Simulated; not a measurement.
# Mo2Te2La2, PBE: a self-consistent calculation at fixed positions

Program: an electronic-structure code (development build), plane waves with its own PAW datasets. The cell is a known structure type with other elements put in, then strained and with its atoms displaced. It was generated, and needn't be a real material.

## Input

Lengths are in Å, energies in eV and positions fractional. Keys for the starting density, mixing and convergence are left out.

```yaml
crystal:
  lattice:
    - [5.70081, 0.016586, -0.025185]
    - [0.015981, 5.644276, -0.027263]
    - [-0.042476, -0.047721, 9.570931]
  atoms:
    - { symbol: Mo, position: [0.998897, 0.001219, 0.542841] }
    - { symbol: Mo, position: [0.528959, 0.496227, 0.44141] }
    - { symbol: Te, position: [0.994298, 0.991107, 0.016514] }
    - { symbol: Te, position: [0.485398, 0.50029, 0.985345] }
    - { symbol: La, position: [0.999861, 0.489957, 0.268359] }
    - { symbol: La, position: [0.519847, 0.001142, 0.715937] }
kpoints:
  mp_grid: { grid: [3, 3, 2], shift: [0.5, 0.5, 0.0] }
magnetization:
  spin_polarized: false
scf:
  occupations: { method: fermi_dirac }
  lower_state_search: "off"
hamiltonian:
  pseudopotentials: { kind: paw }
  xc: pbe
basis:
  ecutwfc: 420
```

## Result

- Free energy: -36361.9430 eV per cell, -6060.3238 eV per atom (its zero depends on the PAW datasets)
- Energy extrapolated to zero smearing: -36361.6077 eV per cell
- Valence electrons: 82
- k-points at the start of the run: 10
- Spin: not polarised

Electrons near each atom are the smooth valence density's integral over a sphere (radii in Å: Mo 1.40, Te 1.40, La 1.40). The spheres may overlap, only waves up to 11 Å⁻¹ are summed, and the values aren't ionic charges.

| Atom | Electrons |
|---|---|
| Mo 1 | 12.14 |
| Mo 2 | 12.14 |
| Te 3 | 13.91 |
| Te 4 | 13.90 |
| La 5 | 8.08 |
| La 6 | 8.07 |

Long-wave Fourier components of the smooth valence density, as its integral over the cell times exp(-iG·r), in electrons:

| h k l | d, Å | Re | Im |
|---|---|---|---|
| 0 0 1 | 9.570 | 2.01 | -1.57 |
| 1 0 0 | 5.701 | 0.33 | 2.49 |
| 0 1 0 | 5.644 | 0.00 | -0.14 |
| 1 0 -1 | 4.917 | 0.18 | 6.53 |
| 0 1 -1 | 4.883 | -0.67 | -16.9 |
| 1 0 1 | 4.879 | 0.21 | -12.2 |
| 0 1 1 | 4.841 | -1.44 | 19.0 |
| 0 0 2 | 4.785 | 29.4 | 0.12 |
| 1 1 0 | 4.022 | 30.7 | 0.96 |
| 1 -1 0 | 3.999 | 30.6 | 0.06 |
| 1 1 -1 | 3.726 | 7.90 | 4.07 |
| 1 -1 1 | 3.691 | 5.21 | 1.45 |
| 1 1 1 | 3.691 | 4.66 | 2.41 |
| 1 -1 -1 | 3.689 | 7.54 | 3.04 |

This state isn't known to be the ground state.
